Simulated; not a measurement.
# ZrBaO3, PBE: a self-consistent calculation at fixed positions

Program: an electronic-structure code (development build), plane waves with its own PAW datasets. The cell is strained, with displaced atoms. It was generated, and needn't be a real material.

## Input

Lengths are in Å, energies in eV and positions fractional. Keys for the starting density, mixing and convergence are left out.

```yaml
crystal:
  lattice:
    - [4.08998, 0.061448, -0.012356]
    - [0.061448, 4.439362, -0.192835]
    - [-0.012356, -0.192835, 4.332455]
  atoms:
    - { symbol: Zr, position: [0.024301, 0.984779, 0.028355] }
    - { symbol: Ba, position: [0.499286, 0.494514, 0.527576] }
    - { symbol: O, position: [0.510673, 0.98876, 0.998947] }
    - { symbol: O, position: [0.999895, 0.501981, 0.001503] }
    - { symbol: O, position: [0.019566, 0.005065, 0.511267] }
kpoints:
  mp_grid: { grid: [5, 4, 4], shift: [0.0, 0.0, 0.0] }
magnetization:
  spin_polarized: false
scf:
  occupations: { method: fermi_dirac }
  lower_state_search: "off"
hamiltonian:
  pseudopotentials: { kind: paw }
  xc: pbe
basis:
  ecutwfc: 420
```

## Result

- Free energy: -11844.2757 eV per cell, -2368.8551 eV per atom (its zero depends on the PAW datasets)
- Energy extrapolated to zero smearing: -11844.2757 eV per cell
- Valence electrons: 40
- k-points at the start of the run: 42
- Spin: not polarised

Electrons near each atom are the smooth valence density's integral over a sphere (radii in Å: Zr 1.40, Ba 1.40, O 0.95). The spheres may overlap, only waves up to 11 Å⁻¹ are summed, and the values aren't ionic charges.

| Atom | Electrons |
|---|---|
| Zr 1 | 10.32 |
| Ba 2 | 7.35 |
| O 3 | 5.75 |
| O 4 | 5.65 |
| O 5 | 5.67 |

Long-wave Fourier components of the smooth valence density, as its integral over the cell times exp(-iG·r), in electrons:

| h k l | d, Å | Re | Im |
|---|---|---|---|
| 0 1 0 | 4.425 | 7.73 | 0.87 |
| 0 0 1 | 4.320 | 7.72 | -0.08 |
| 1 0 0 | 4.089 | 7.56 | -1.50 |
| 0 1 -1 | 3.236 | 5.10 | 2.68 |
| 1 1 0 | 3.047 | 4.79 | -0.87 |
| 1 0 -1 | 2.975 | 4.59 | 1.37 |
| 0 1 1 | 2.964 | 4.58 | -0.03 |
| 1 0 1 | 2.964 | 4.32 | -1.35 |
| 1 -1 0 | 2.961 | 4.44 | -1.39 |
| 1 1 -1 | 2.567 | -9.75 | 0.45 |
| 1 -1 1 | 2.509 | -9.79 | -0.36 |
| 1 1 1 | 2.419 | -9.06 | 0.12 |
| 1 -1 -1 | 2.381 | -8.81 | -0.05 |
| 0 2 0 | 2.212 | 15.7 | 1.01 |

This state isn't known to be the ground state.
